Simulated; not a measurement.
# AuZn, a composed functional: a self-consistent calculation at fixed positions

Program: an electronic-structure code (development build), plane waves with its own PAW datasets. The cell matches entry 1510322 of the Crystallography Open Database, at 1.072 times its volume per atom.

## Input

Lengths are in Å, energies in eV and positions fractional. Keys for the starting density, mixing and convergence are left out.

```yaml
crystal:
  lattice:
    - [3.220824, 0.0, 0.0]
    - [0.0, 3.220824, 0.0]
    - [0.0, 0.0, 3.220824]
  atoms:
    - { symbol: Au, position: [0.0, 0.0, 0.0] }
    - { symbol: Zn, position: [0.5, 0.5, 0.5] }
kpoints:
  mp_grid: { grid: [6, 6, 6], shift: [0.0, 0.0, 0.0] }
magnetization:
  spin_polarized: false
scf:
  occupations: { method: fermi_dirac, width: 0.0199 }
  lower_state_search: "off"
hamiltonian:
  pseudopotentials: { kind: paw }
  xc: { exchange: r2scan, correlation: pbesol }
basis:
  ecutwfc: 500
```

## Result

- Free energy: -16508.4069 eV per cell, -8254.2035 eV per atom (its zero depends on the PAW datasets)
- Energy extrapolated to zero smearing: -16508.4049 eV per cell
- Valence electrons: 31
- k-points at the start of the run: 20
- Spin: not polarised

Electrons near each atom are the smooth valence density's integral over a sphere (radii in Å: Au 1.40, Zn 1.40). The spheres may overlap, only waves up to 11 Å⁻¹ are summed, and the values aren't ionic charges.

| Atom | Electrons |
|---|---|
| Au 1 | 17.87 |
| Zn 2 | 11.18 |

Long-wave Fourier components of the smooth valence density, as its integral over the cell times exp(-iG·r), in electrons:

| h k l | d, Å | Re | Im |
|---|---|---|---|
| 0 0 1 | 3.221 | 3.71 | 0.00 |
| 0 1 0 | 3.221 | 3.71 | 0.00 |
| 1 0 0 | 3.221 | 3.71 | 0.00 |
| 0 1 1 | 2.277 | 15.7 | 0.00 |
| 0 1 -1 | 2.277 | 15.7 | 0.00 |
| 1 0 1 | 2.277 | 15.7 | 0.00 |
| 1 0 -1 | 2.277 | 15.7 | 0.00 |
| 1 1 0 | 2.277 | 15.7 | 0.00 |
| 1 -1 0 | 2.277 | 15.7 | 0.00 |
| 1 1 1 | 1.859 | 0.16 | 0.00 |
| 1 1 -1 | 1.859 | 0.16 | 0.00 |
| 1 -1 1 | 1.859 | 0.16 | 0.00 |
| 1 -1 -1 | 1.859 | 0.16 | 0.00 |
| 0 0 2 | 1.610 | 9.85 | 0.00 |

This state isn't known to be the ground state.
